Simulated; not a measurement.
# BiGaCs2Cl6, PBE: a self-consistent calculation at fixed positions

Program: an electronic-structure code (development build), plane waves with its own PAW datasets. The cell is a known structure type with other elements put in, at an estimated volume. It was generated, and needn't be a real material.

## Input

Lengths are in Å, energies in eV and positions fractional. Keys for the starting density, mixing and convergence are left out.

```yaml
crystal:
  lattice:
    - [0.0, 5.350216, 5.350216]
    - [5.350216, 0.0, 5.350216]
    - [5.350216, 5.350216, 0.0]
  atoms:
    - { symbol: Bi, position: [0.0, 0.0, 0.0] }
    - { symbol: Ga, position: [0.5, 0.5, 0.5] }
    - { symbol: Cs, position: [0.75, 0.75, 0.75] }
    - { symbol: Cs, position: [0.25, 0.25, 0.25] }
    - { symbol: Cl, position: [0.7522, 0.7522, 0.2478] }
    - { symbol: Cl, position: [0.2478, 0.2478, 0.7522] }
    - { symbol: Cl, position: [0.2478, 0.7522, 0.7522] }
    - { symbol: Cl, position: [0.7522, 0.2478, 0.2478] }
    - { symbol: Cl, position: [0.7522, 0.2478, 0.7522] }
    - { symbol: Cl, position: [0.2478, 0.7522, 0.2478] }
kpoints:
  mp_grid: { grid: [3, 3, 3], shift: [0.0, 0.0, 0.0] }
magnetization:
  spin_polarized: false
scf:
  occupations: { method: fermi_dirac }
  lower_state_search: "off"
hamiltonian:
  pseudopotentials: { kind: paw }
  xc: pbe
basis:
  ecutwfc: 420
```

## Result

- Free energy: -34011.7499 eV per cell, -3401.1750 eV per atom (its zero depends on the PAW datasets)
- Energy extrapolated to zero smearing: -34011.7474 eV per cell
- Valence electrons: 88
- k-points at the start of the run: 4
- Spin: not polarised

Electrons near each atom are the smooth valence density's integral over a sphere (radii in Å: Bi 1.40, Ga 1.40, Cs 1.40, Cl 1.28). The spheres may overlap, only waves up to 11 Å⁻¹ are summed, and the values aren't ionic charges.

| Atom | Electrons |
|---|---|
| Bi 1 | 12.68 |
| Ga 2 | 11.69 |
| Cs 3 | 6.69 |
| Cs 4 | 6.69 |
| Cl 5 | 6.23 |
| Cl 6 | 6.23 |
| Cl 7 | 6.23 |
| Cl 8 | 6.23 |
| Cl 9 | 6.23 |
| Cl 10 | 6.23 |

Long-wave Fourier components of the smooth valence density, as its integral over the cell times exp(-iG·r), in electrons:

| h k l | d, Å | Re | Im |
|---|---|---|---|
| 0 0 1 | 6.178 | 1.26 | 0.00 |
| 0 1 0 | 6.178 | 1.26 | 0.00 |
| 1 0 0 | 6.178 | 1.26 | 0.00 |
| 1 1 1 | 6.178 | 1.26 | 0.00 |
| 0 1 1 | 5.350 | 22.2 | 0.00 |
| 1 0 1 | 5.350 | 22.2 | 0.00 |
| 1 1 0 | 5.350 | 22.2 | 0.00 |
| 0 1 -1 | 3.783 | 19.1 | 0.00 |
| 1 0 -1 | 3.783 | 19.1 | 0.00 |
| 1 1 2 | 3.783 | 19.1 | 0.00 |
| 1 2 1 | 3.783 | 19.1 | 0.00 |
| 1 -1 0 | 3.783 | 19.1 | 0.00 |
| 2 1 1 | 3.783 | 19.1 | 0.00 |
| 1 1 -1 | 3.226 | -1.09 | 0.00 |

This state isn't known to be the ground state.
